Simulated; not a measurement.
# Ga4DyLi, r2SCAN: a self-consistent calculation at fixed positions

Program: an electronic-structure code (development build), plane waves with its own PAW datasets. The cell is a known structure type with other elements put in, then strained and with its atoms displaced. It was generated, and needn't be a real material.

## Input

Lengths are in Å, energies in eV and positions fractional. Keys for the starting density, mixing and convergence are left out.

```yaml
crystal:
  lattice:
    - [4.243597, -0.013318, 0.041378]
    - [-2.133332, 3.734214, -0.053463]
    - [0.065866, -0.060242, 6.757825]
  atoms:
    - { symbol: Ga, position: [0.707083, 0.36534, 0.231536] }
    - { symbol: Ga, position: [0.758406, 0.389142, 0.796204] }
    - { symbol: Ga, position: [0.321167, 0.641856, 0.331698] }
    - { symbol: Ga, position: [0.354781, 0.72291, 0.722499] }
    - { symbol: Dy, position: [0.974045, 0.019871, 0.015145] }
    - { symbol: Li, position: [0.043775, 0.95876, 0.50832] }
kpoints:
  mp_grid: { grid: [5, 5, 3], shift: [0.0, 0.0, 0.0] }
magnetization:
  spin_polarized: false
scf:
  occupations: { method: gaussian, width: 0.2409 }
  lower_state_search: standard
hamiltonian:
  pseudopotentials: { kind: paw }
  xc: r2scan
basis:
  ecutwfc: 500
```

## Result

- Free energy: -25981.8769 eV per cell, -4330.3128 eV per atom (its zero depends on the PAW datasets)
- Energy extrapolated to zero smearing: -25981.7328 eV per cell
- Valence electrons: 75
- k-points at the start of the run: 38
- Spin: not polarised

Electrons near each atom are the smooth valence density's integral over a sphere (radii in Å: Ga 1.40, Dy 1.40, Li 1.40). The spheres may overlap, only waves up to 11 Å⁻¹ are summed, and the values aren't ionic charges.

| Atom | Electrons |
|---|---|
| Ga 1 | 12.28 |
| Ga 2 | 12.32 |
| Ga 3 | 12.22 |
| Ga 4 | 12.30 |
| Dy 5 | 18.02 |
| Li 6 | 2.78 |

Long-wave Fourier components of the smooth valence density, as its integral over the cell times exp(-iG·r), in electrons:

| h k l | d, Å | Re | Im |
|---|---|---|---|
| 0 0 1 | 6.756 | 12.1 | -0.63 |
| 0 1 0 | 3.727 | -6.24 | 2.57 |
| 1 -1 0 | 3.697 | -8.03 | 3.77 |
| 1 0 0 | 3.678 | 3.44 | 4.50 |
| 0 0 2 | 3.378 | -16.3 | 5.32 |
| 0 1 -1 | 3.288 | 16.0 | -11.8 |
| 1 -1 1 | 3.279 | 11.5 | -8.57 |
| 1 0 1 | 3.241 | 14.3 | 11.7 |
| 0 1 1 | 3.239 | 7.39 | -8.30 |
| 1 0 -1 | 3.219 | 13.8 | 12.3 |
| 1 -1 -1 | 3.209 | 11.9 | 1.32 |
| 1 -1 2 | 2.526 | 25.7 | -0.94 |
| 0 1 -2 | 2.525 | 28.3 | 6.93 |
| 1 0 2 | 2.498 | 22.1 | -6.06 |

This state isn't known to be the ground state.
